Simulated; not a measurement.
# O4Ti2Ag2, LDA +U: a self-consistent calculation at fixed positions

Program: an electronic-structure code (development build), plane waves with its own PAW datasets. The cell is a known structure type with other elements put in, at an estimated volume. It was generated, and needn't be a real material.

## Input

Lengths are in Å, energies in eV and positions fractional. Keys for the starting density, mixing and convergence are left out.

```yaml
crystal:
  lattice:
    - [5.974585, 0.0, 0.0]
    - [0.0, 2.858291, 0.0]
    - [-1.923648, 0.0, 5.883311]
  atoms:
    - { symbol: O, position: [0.2969, 0.504, 0.3561] }
    - { symbol: O, position: [0.7031, 0.004, 0.1439] }
    - { symbol: O, position: [0.7031, 0.496, 0.6439] }
    - { symbol: O, position: [0.2969, 0.996, 0.8561] }
    - { symbol: Ti, position: [0.5, 0.0, 0.5] }
    - { symbol: Ti, position: [0.5, 0.5, 0.0] }
    - { symbol: Ag, position: [0.0, 0.0, 0.0] }
    - { symbol: Ag, position: [0.0, 0.5, 0.5] }
kpoints:
  mp_grid: { grid: [3, 6, 3], shift: [0.0, 0.5, 0.5] }
magnetization:
  spin_polarized: true
  magnetic_field: 2.97
scf:
  occupations: { method: fermi_dirac }
hamiltonian:
  pseudopotentials: { kind: paw }
  xc: lda
  hubbard:
    projectors: all-electron-ortho-atomic
    sites: [{ species: Ti, l: d, u: 4.92, j: 0.42 }]
total_charge: 1
basis:
  ecutwfc: 420
```

## Result

- Free energy: -22045.4662 eV per cell, -2755.6833 eV per atom (its zero depends on the PAW datasets)
- Energy extrapolated to zero smearing: -22045.4452 eV per cell
- Valence electrons: 85
- k-points at the start of the run: 27 (the crystal's symmetry wasn't imposed)
- Spin: collinear
- Total spin moment of the cell: about 0.0 μB

Electrons near each atom are the smooth valence density's integral over a sphere (radii in Å: O 0.95, Ti 1.40, Ag 1.40). The spheres may overlap, only waves up to 11 Å⁻¹ are summed, and the values aren't ionic charges. The spin moments are the program's own, from other spheres that don't overlap.

| Atom | Electrons | Spin moment, μB |
|---|---|---|
| O 1 | 5.68 | 0.03 |
| O 2 | 5.68 | -0.03 |
| O 3 | 5.68 | 0.03 |
| O 4 | 5.68 | -0.03 |
| Ti 5 | 11.68 | -0.23 |
| Ti 6 | 11.68 | 0.23 |
| Ag 7 | 17.91 | 0.01 |
| Ag 8 | 17.91 | -0.01 |

Long-wave Fourier components of the smooth valence density, as its integral over the cell times exp(-iG·r), in electrons:

| h k l | d, Å | Re | Im |
|---|---|---|---|
| 1 0 0 | 5.679 | 7.13 | 0.00 |
| 1 0 -2 | 3.024 | -4.54 | 0.00 |
| 0 0 2 | 2.942 | 34.8 | 0.00 |
| 2 0 0 | 2.839 | 23.6 | 0.00 |
| 0 1 1 | 2.571 | 19.7 | 0.00 |
| 0 1 -1 | 2.571 | 19.7 | 0.00 |
| 1 1 0 | 2.553 | 0.39 | 0.00 |
| 1 -1 0 | 2.553 | -0.39 | 0.00 |
| 1 1 -1 | 2.472 | 19.2 | 0.00 |
| 1 -1 -1 | 2.472 | 19.2 | 0.00 |
| 2 0 -2 | 2.461 | 45.1 | 0.00 |
| 1 0 2 | 2.333 | 23.2 | 0.00 |
| 1 1 1 | 2.231 | 37.7 | 0.00 |
| 1 -1 1 | 2.231 | 37.7 | 0.00 |

This state isn't known to be the ground state.
